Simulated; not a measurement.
# La2NiO4, PBE with spin-orbit coupling: a self-consistent calculation at fixed positions

Program: an electronic-structure code (development build), plane waves with its own PAW datasets. The cell matches entry 1533571 of the Crystallography Open Database, at 0.988 times its volume per atom.

## Input

Lengths are in Å, energies in eV and positions fractional. Keys for the starting density, mixing and convergence are left out.

```yaml
crystal:
  lattice:
    - [0.0, 3.867988, 0.0]
    - [3.867988, 0.0, 0.0]
    - [1.933994, 1.933994, -6.349672]
  atoms:
    - { symbol: La, position: [0.3618, 0.3618, 0.2764] }
    - { symbol: La, position: [0.6382, 0.6382, 0.7236] }
    - { symbol: Ni, position: [0.0, 0.0, 0.0], spin: 2, spin_axis: [0.27973, 0.27973, -0.91842] }
    - { symbol: O, position: [0.5, 0.0, 0.0] }
    - { symbol: O, position: [0.0, 0.5, 0.0] }
    - { symbol: O, position: [0.175, 0.175, 0.65] }
    - { symbol: O, position: [0.825, 0.825, 0.35] }
kpoints:
  mp_grid: { grid: [5, 5, 3], shift: [0.0, 0.0, 0.0] }
magnetization:
  noncollinear: true
  spin_orbit: true
scf:
  occupations: { method: fermi_dirac, width: 0.0531 }
hamiltonian:
  pseudopotentials: { kind: paw_fr }
  xc: pbe
basis:
  ecutwfc: 420
```

## Result

- Free energy: -20628.6871 eV per cell, -2946.9553 eV per atom (its zero depends on the PAW datasets)
- Energy extrapolated to zero smearing: -20628.6812 eV per cell
- Valence electrons: 64
- k-points at the start of the run: 24
- Spin: spinor wavefunctions
- Total spin moment of the cell: about (0.1, 0.1, -1.1) μB

Electrons near each atom are the smooth valence density's integral over a sphere (radii in Å: La 1.40, Ni 1.38, O 0.95). The spheres may overlap, only waves up to 11 Å⁻¹ are summed, and the values aren't ionic charges. The spin moments are the program's own, under a smooth weight round each atom that overlaps its neighbours', so an atom can show some of a neighbour's spin and they needn't add up to the total.

| Atom | Electrons | Spin moment (x, y, z), μB |
|---|---|---|
| La 1 | 8.21 | 0.00, 0.00, 0.00 |
| La 2 | 8.21 | 0.00, 0.00, 0.00 |
| Ni 3 | 18.28 | 0.05, 0.05, -0.87 |
| O 4 | 5.72 | 0.01, 0.01, -0.10 |
| O 5 | 5.72 | 0.01, 0.01, -0.10 |
| O 6 | 5.61 | 0.01, 0.01, -0.08 |
| O 7 | 5.61 | 0.01, 0.01, -0.08 |

Long-wave Fourier components of the smooth valence density, as its integral over the cell times exp(-iG·r), in electrons:

| h k l | d, Å | Re | Im |
|---|---|---|---|
| 0 0 1 | 6.350 | 18.6 | 0.00 |
| 0 1 0 | 3.700 | 12.2 | 0.00 |
| 0 1 1 | 3.700 | 12.2 | 0.00 |
| 1 0 0 | 3.700 | 12.2 | 0.00 |
| 1 0 1 | 3.700 | 12.2 | 0.00 |
| 0 0 2 | 3.175 | 12.0 | 0.00 |
| 0 1 2 | 2.856 | 10.9 | 0.00 |
| 0 1 -1 | 2.856 | 10.9 | 0.00 |
| 1 0 2 | 2.856 | 10.9 | 0.00 |
| 1 0 -1 | 2.856 | 10.9 | 0.00 |
| 1 1 1 | 2.735 | 19.8 | 0.00 |
| 1 -1 0 | 2.735 | 19.8 | 0.00 |
| 1 1 0 | 2.512 | -1.22 | 0.00 |
| 1 1 2 | 2.512 | -1.22 | 0.00 |

This state isn't known to be the ground state.
